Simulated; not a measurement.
# CoCa2, r2SCAN: a self-consistent calculation at fixed positions

Program: an electronic-structure code (development build), plane waves with its own PAW datasets. The cell is a known structure type with other elements put in, at an estimated volume. It was generated, and needn't be a real material.

## Input

Lengths are in Å, energies in eV and positions fractional. Keys for the starting density, mixing and convergence are left out.

```yaml
crystal:
  lattice:
    - [1.024083, -3.410209, 0.0]
    - [0.0, 1.858866, -3.036926]
    - [6.190056, 0.0, 0.0]
  atoms:
    - { symbol: Co, position: [0.0, 0.0, 0.0] }
    - { symbol: Ca, position: [0.5, 0.75, 0.75] }
    - { symbol: Ca, position: [0.5, 0.25, 0.25] }
kpoints:
  mp_grid: { grid: [6, 6, 3], shift: [0.0, 0.0, 0.0] }
magnetization:
  spin_polarized: false
scf:
  occupations: { method: fermi_dirac }
  lower_state_search: "off"
hamiltonian:
  pseudopotentials: { kind: paw }
  xc: r2scan
basis:
  ecutwfc: 500
```

## Result

- Free energy: -8772.3139 eV per cell, -2924.1046 eV per atom (its zero depends on the PAW datasets)
- Energy extrapolated to zero smearing: -8772.2625 eV per cell
- Valence electrons: 37
- k-points at the start of the run: 34
- Spin: not polarised

Electrons near each atom are the smooth valence density's integral over a sphere (radii in Å: Co 1.39, Ca 1.40). The spheres may overlap, only waves up to 11 Å⁻¹ are summed, and the values aren't ionic charges.

| Atom | Electrons |
|---|---|
| Co 1 | 16.80 |
| Ca 2 | 8.79 |
| Ca 3 | 8.79 |

Long-wave Fourier components of the smooth valence density, as its integral over the cell times exp(-iG·r), in electrons:

| h k l | d, Å | Re | Im |
|---|---|---|---|
| 0 0 1 | 5.839 | 15.8 | 0.00 |
| 1 0 1 | 3.037 | 12.8 | 0.00 |
| 0 1 0 | 3.037 | 12.8 | 0.00 |
| 1 -1 0 | 3.037 | 12.8 | 0.00 |
| 0 0 2 | 2.919 | 1.43 | 0.00 |
| 0 1 1 | 2.909 | 1.53 | 0.00 |
| 1 0 0 | 2.909 | 1.53 | 0.00 |
| 1 -1 1 | 2.909 | 1.53 | 0.00 |
| 1 0 2 | 2.521 | 21.0 | 0.00 |
| 0 1 -1 | 2.521 | 21.0 | 0.00 |
| 1 -1 -1 | 2.521 | 21.0 | 0.00 |
| 0 1 2 | 2.315 | 10.8 | 0.00 |
| 1 0 -1 | 2.315 | 10.8 | 0.00 |
| 1 -1 2 | 2.315 | 10.8 | 0.00 |

This state isn't known to be the ground state.
